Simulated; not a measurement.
# V3Er2Re2, r2SCAN: a self-consistent calculation at fixed positions

Program: an electronic-structure code (development build), plane waves with its own PAW datasets. The cell is a known structure type with other elements put in, at an estimated volume. It was generated, and needn't be a real material.

## Input

Lengths are in Å, energies in eV and positions fractional. Keys for the starting density, mixing and convergence are left out.

```yaml
crystal:
  lattice:
    - [0.0, 3.900507, 0.0]
    - [4.895642, -1.950253, 0.0]
    - [1.180748, 0.0, -6.268135]
  atoms:
    - { symbol: V, position: [0.3052, 0.6104, 0.8659] }
    - { symbol: V, position: [0.6948, 0.3896, 0.1341] }
    - { symbol: Er, position: [0.61937, 0.23874, 0.67742] }
    - { symbol: Er, position: [0.38063, 0.76126, 0.32258] }
    - { symbol: Re, position: [0.0936, 0.1872, 0.3617] }
    - { symbol: Re, position: [0.9064, 0.8128, 0.6383] }
    - { symbol: V, position: [0.0, 0.0, 0.0] }
kpoints:
  mp_grid: { grid: [5, 4, 3], shift: [0.5, 0.5, 0.5] }
magnetization:
  spin_polarized: false
scf:
  occupations: { method: fermi_dirac, width: 0.0131 }
  lower_state_search: standard
hamiltonian:
  pseudopotentials: { kind: paw }
  xc: r2scan
basis:
  ecutwfc: 500
```

## Result

- Free energy: -54702.4467 eV per cell, -7814.6352 eV per atom (its zero depends on the PAW datasets)
- Energy extrapolated to zero smearing: -54702.4342 eV per cell
- Valence electrons: 113
- k-points at the start of the run: 30
- Spin: not polarised

Electrons near each atom are the smooth valence density's integral over a sphere (radii in Å: V 1.40, Er 1.40, Re 1.40). The spheres may overlap, only waves up to 11 Å⁻¹ are summed, and the values aren't ionic charges.

| Atom | Electrons |
|---|---|
| V 1 | 12.31 |
| V 2 | 12.31 |
| Er 3 | 20.34 |
| Er 4 | 20.34 |
| Re 5 | 14.22 |
| Re 6 | 14.22 |
| V 7 | 12.19 |

Long-wave Fourier components of the smooth valence density, as its integral over the cell times exp(-iG·r), in electrons:

| h k l | d, Å | Re | Im |
|---|---|---|---|
| 0 0 1 | 6.268 | -7.04 | 0.00 |
| 0 1 0 | 4.811 | 5.88 | 0.00 |
| 0 1 1 | 4.212 | -0.77 | 0.00 |
| 1 0 0 | 3.615 | -4.32 | 0.00 |
| 1 -1 0 | 3.615 | -4.32 | 0.00 |
| 0 1 -1 | 3.515 | -12.2 | 0.00 |
| 1 0 1 | 3.230 | -8.87 | 0.00 |
| 1 -1 -1 | 3.230 | -8.87 | 0.00 |
| 0 0 2 | 3.134 | -14.6 | 0.00 |
| 1 0 -1 | 3.041 | 18.3 | 0.00 |
| 1 -1 1 | 3.041 | 18.3 | 0.00 |
| 0 1 2 | 2.881 | -10.9 | 0.00 |
| 1 1 0 | 2.477 | 32.7 | 0.00 |
| 1 -2 0 | 2.477 | 32.7 | 0.00 |

This state isn't known to be the ground state.
